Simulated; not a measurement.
# SeO2Pd2, a composed functional: a self-consistent calculation at fixed positions

Program: an electronic-structure code (development build), plane waves with its own PAW datasets. The cell is a known structure type with other elements put in, at an estimated volume. It was generated, and needn't be a real material.

## Input

Lengths are in Å, energies in eV and positions fractional. Keys for the starting density, mixing and convergence are left out.

```yaml
crystal:
  lattice:
    - [1.750092, 3.031246, 0.0]
    - [-1.750092, 3.031246, 0.0]
    - [0.0, 0.0, 6.232579]
  atoms:
    - { symbol: Se, position: [0.0, 0.0, 0.0] }
    - { symbol: O, position: [0.3333, 0.3334, 0.62] }
    - { symbol: O, position: [0.6667, 0.6666, 0.38] }
    - { symbol: Pd, position: [0.3333, 0.3334, 0.29] }
    - { symbol: Pd, position: [0.6667, 0.6666, 0.71] }
kpoints:
  mp_grid: { grid: [4, 4, 2], shift: [0, 0, 0] }
magnetization:
  spin_polarized: false
scf:
  occupations: { method: fermi_dirac }
hamiltonian:
  pseudopotentials: { kind: paw }
  xc:
    exchange: pbe
    correlation: pbe
    exx: { coeff: 0.131, omega: 0.109 }
basis:
  ecutwfc: 420
```

## Result

The hybrid ran on the mesh above. Its free energy and density were then corrected to a 6×6×3 mesh, by adding the change that a PBE run showed between the two meshes.

- Free energy: -20546.5466 eV per cell, -4109.3093 eV per atom (its zero depends on the PAW datasets)
- Valence electrons: 64
- k-points at the start of the run: 14
- Spin: not polarised

Electrons near each atom are the smooth valence density's integral over a sphere (radii in Å: Se 1.40, O 0.95, Pd 1.40). The spheres may overlap, only waves up to 11 Å⁻¹ are summed, and the values aren't ionic charges.

| Atom | Electrons |
|---|---|
| Se 1 | 14.91 |
| O 2 | 5.61 |
| O 3 | 5.61 |
| Pd 4 | 17.44 |
| Pd 5 | 17.44 |

Long-wave Fourier components of the smooth valence density, as its integral over the cell times exp(-iG·r), in electrons:

| h k l | d, Å | Re | Im |
|---|---|---|---|
| 0 0 1 | 6.233 | -1.72 | 0.00 |
| 0 0 2 | 3.116 | -9.28 | 0.00 |
| 0 1 0 | 3.031 | -5.23 | 0.00 |
| 1 0 0 | 3.031 | -5.21 | 0.00 |
| 1 1 0 | 3.031 | -5.21 | 0.00 |
| 0 1 1 | 2.726 | 2.70 | 0.00 |
| 0 1 -1 | 2.726 | 28.7 | 0.00 |
| 1 0 1 | 2.726 | 2.69 | 0.00 |
| 1 0 -1 | 2.726 | 28.7 | 0.00 |
| 1 1 1 | 2.726 | 28.7 | 0.00 |
| 1 1 -1 | 2.726 | 2.69 | 0.00 |
| 0 1 2 | 2.173 | 16.7 | 0.00 |
| 0 1 -2 | 2.173 | 14.3 | 0.00 |
| 1 0 2 | 2.173 | 16.7 | 0.00 |

This state isn't known to be the ground state.
